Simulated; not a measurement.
# Rh6Mo2, LDA +U: a self-consistent calculation at fixed positions

Program: an electronic-structure code (development build), plane waves with its own PAW datasets. The cell is a known structure type with other elements put in, at an estimated volume. It was generated, and needn't be a real material.

## Input

Lengths are in Å, energies in eV and positions fractional. Keys for the starting density, mixing and convergence are left out.

```yaml
crystal:
  lattice:
    - [5.403659, 0.0, 0.0]
    - [0.0, 4.511586, 0.0]
    - [0.0, 0.0, 4.746342]
  atoms:
    - { symbol: Rh, position: [0.25, 0.0, 0.157] }
    - { symbol: Rh, position: [0.75, 0.0, 0.157] }
    - { symbol: Rh, position: [0.75, 0.5, 0.843] }
    - { symbol: Rh, position: [0.25, 0.5, 0.843] }
    - { symbol: Rh, position: [0.0, 0.5, 0.343] }
    - { symbol: Rh, position: [0.5, 0.0, 0.657] }
    - { symbol: Mo, position: [0.0, 0.0, 0.657] }
    - { symbol: Mo, position: [0.5, 0.5, 0.343] }
kpoints:
  mp_grid: { grid: [4, 4, 4], shift: [0.0, 0.5, 0.0] }
magnetization:
  spin_polarized: false
scf:
  occupations: { method: fermi_dirac }
  lower_state_search: "off"
hamiltonian:
  pseudopotentials: { kind: paw }
  xc: lda
  hubbard:
    projectors: all-electron-ortho-atomic
    sites: [{ species: Mo, l: d, u: 3.07, j: 0.84 }]
basis:
  ecutwfc: 420
```

## Result

- Free energy: -47353.6089 eV per cell, -5919.2011 eV per atom (its zero depends on the PAW datasets)
- Energy extrapolated to zero smearing: -47353.4619 eV per cell
- Valence electrons: 130
- k-points at the start of the run: 18
- Spin: not polarised

Electrons near each atom are the smooth valence density's integral over a sphere (radii in Å: Rh 1.40, Mo 1.40). The spheres may overlap, only waves up to 11 Å⁻¹ are summed, and the values aren't ionic charges.

| Atom | Electrons |
|---|---|
| Rh 1 | 16.44 |
| Rh 2 | 16.44 |
| Rh 3 | 16.44 |
| Rh 4 | 16.44 |
| Rh 5 | 16.45 |
| Rh 6 | 16.45 |
| Mo 7 | 12.69 |
| Mo 8 | 12.69 |

Eigenvalues of the Hubbard occupation matrices (for one spin):

- Mo 7 4d: 0.47 0.49 0.51 0.55 0.56
- Mo 8 4d: 0.47 0.49 0.51 0.55 0.56

Long-wave Fourier components of the smooth valence density, as the integral over the cell of the density times exp(-iG·r), in electrons:

| h k l | d, Å | Re | Im |
|---|---|---|---|
| 0 0 1 | 4.746 | 3.51 | 0.00 |
| 1 0 1 | 3.566 | 0.00 | -5.20 |
| 1 0 -1 | 3.566 | 0.00 | 5.20 |
| 1 1 0 | 3.463 | -6.23 | 0.00 |
| 1 -1 0 | 3.463 | -6.23 | 0.00 |
| 0 1 1 | 3.270 | 0.00 | -5.18 |
| 0 1 -1 | 3.270 | 0.00 | 5.18 |
| 1 1 1 | 2.798 | 3.27 | 0.00 |
| 1 1 -1 | 2.798 | 3.27 | 0.00 |
| 1 -1 1 | 2.798 | 3.27 | 0.00 |
| 1 -1 -1 | 2.798 | 3.27 | 0.00 |
| 2 0 0 | 2.702 | -5.73 | 0.00 |
| 0 0 2 | 2.373 | -24.1 | 0.00 |
| 2 0 1 | 2.348 | -33.6 | 0.00 |

This state isn't known to be the ground state.
